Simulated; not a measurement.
# Li2Yb2F8, PBEsol: a self-consistent calculation at fixed positions

Program: an electronic-structure code (development build), plane waves with its own PAW datasets. The cell is a slab in vacuum. It was generated, and needn't be a real material.

## Input

Lengths are in Å, energies in eV and positions fractional. Keys for the starting density, mixing and convergence are left out.

```yaml
crystal:
  lattice:
    - [5.183849, 0.0, 0.0]
    - [2.601493, 9.259228, 0.0]
    - [0.0, 0.0, 10.706178]
  atoms:
    - { symbol: Li, position: [0.577288, 0.336452, 0.240501] }
    - { symbol: Li, position: [0.746856, 0.93119, 0.162184] }
    - { symbol: Yb, position: [0.950532, 0.556737, 0.129003] }
    - { symbol: Yb, position: [0.17008, 0.173246, 0.052131] }
    - { symbol: F, position: [0.024705, 0.762268, 0.198802] }
    - { symbol: F, position: [0.367657, 0.213743, 0.230987] }
    - { symbol: F, position: [0.61707, 0.039622, 0.036599] }
    - { symbol: F, position: [0.883327, 0.354988, 0.156923] }
    - { symbol: F, position: [0.314375, 0.513293, 0.244549] }
    - { symbol: F, position: [0.955546, 0.062284, 0.226434] }
    - { symbol: F, position: [0.55715, 0.715825, 0.114087] }
    - { symbol: F, position: [0.286422, 0.354729, 0.013408] }
kpoints:
  mp_grid: { grid: [4, 2, 1], shift: [0.5, 0.0, 0.0] }
magnetization:
  spin_polarized: false
scf:
  occupations: { method: fermi_dirac }
  lower_state_search: "off"
hamiltonian:
  pseudopotentials: { kind: paw }
  xc: pbesol
basis:
  ecutwfc: 420
```

## Result

- Free energy: -34173.8990 eV per cell, -2847.8249 eV per atom (its zero depends on the PAW datasets)
- Energy extrapolated to zero smearing: -34173.5619 eV per cell
- Valence electrons: 110
- k-points at the start of the run: 4
- Spin: not polarised

Electrons near each atom are the smooth valence density's integral over a sphere (radii in Å: Li 1.40, Yb 1.40, F 0.96). The spheres may overlap, only waves up to 11 Å⁻¹ are summed, and the values aren't ionic charges.

| Atom | Electrons |
|---|---|
| Li 1 | 3.68 |
| Li 2 | 3.74 |
| Yb 3 | 21.99 |
| Yb 4 | 21.98 |
| F 5 | 6.63 |
| F 6 | 6.66 |
| F 7 | 6.68 |
| F 8 | 6.76 |
| F 9 | 6.67 |
| F 10 | 6.58 |
| F 11 | 6.62 |
| F 12 | 6.71 |

Long-wave Fourier components of the smooth valence density, as the integral over the cell of the density times exp(-iG·r), in electrons:

| h k l | d, Å | Re | Im |
|---|---|---|---|
| 0 0 1 | 10.706 | 65.9 | -69.2 |
| 0 1 0 | 9.259 | -11.1 | -20.9 |
| 0 1 1 | 7.003 | -8.51 | -3.93 |
| 0 1 -1 | 7.003 | 1.65 | -29.0 |
| 0 0 2 | 5.353 | -2.15 | -60.1 |
| 1 1 0 | 4.993 | -33.1 | -0.12 |
| 1 0 0 | 4.991 | 24.6 | -13.7 |
| 0 1 2 | 4.634 | 8.86 | -1.32 |
| 0 1 -2 | 4.634 | 12.0 | -25.7 |
| 0 2 0 | 4.630 | -0.72 | -26.1 |
| 1 1 1 | 4.525 | -26.8 | 3.44 |
| 1 1 -1 | 4.525 | -35.6 | -21.9 |
| 1 0 1 | 4.523 | 12.7 | -28.2 |
| 1 0 -1 | 4.523 | 18.4 | 9.19 |

This state isn't known to be the ground state.
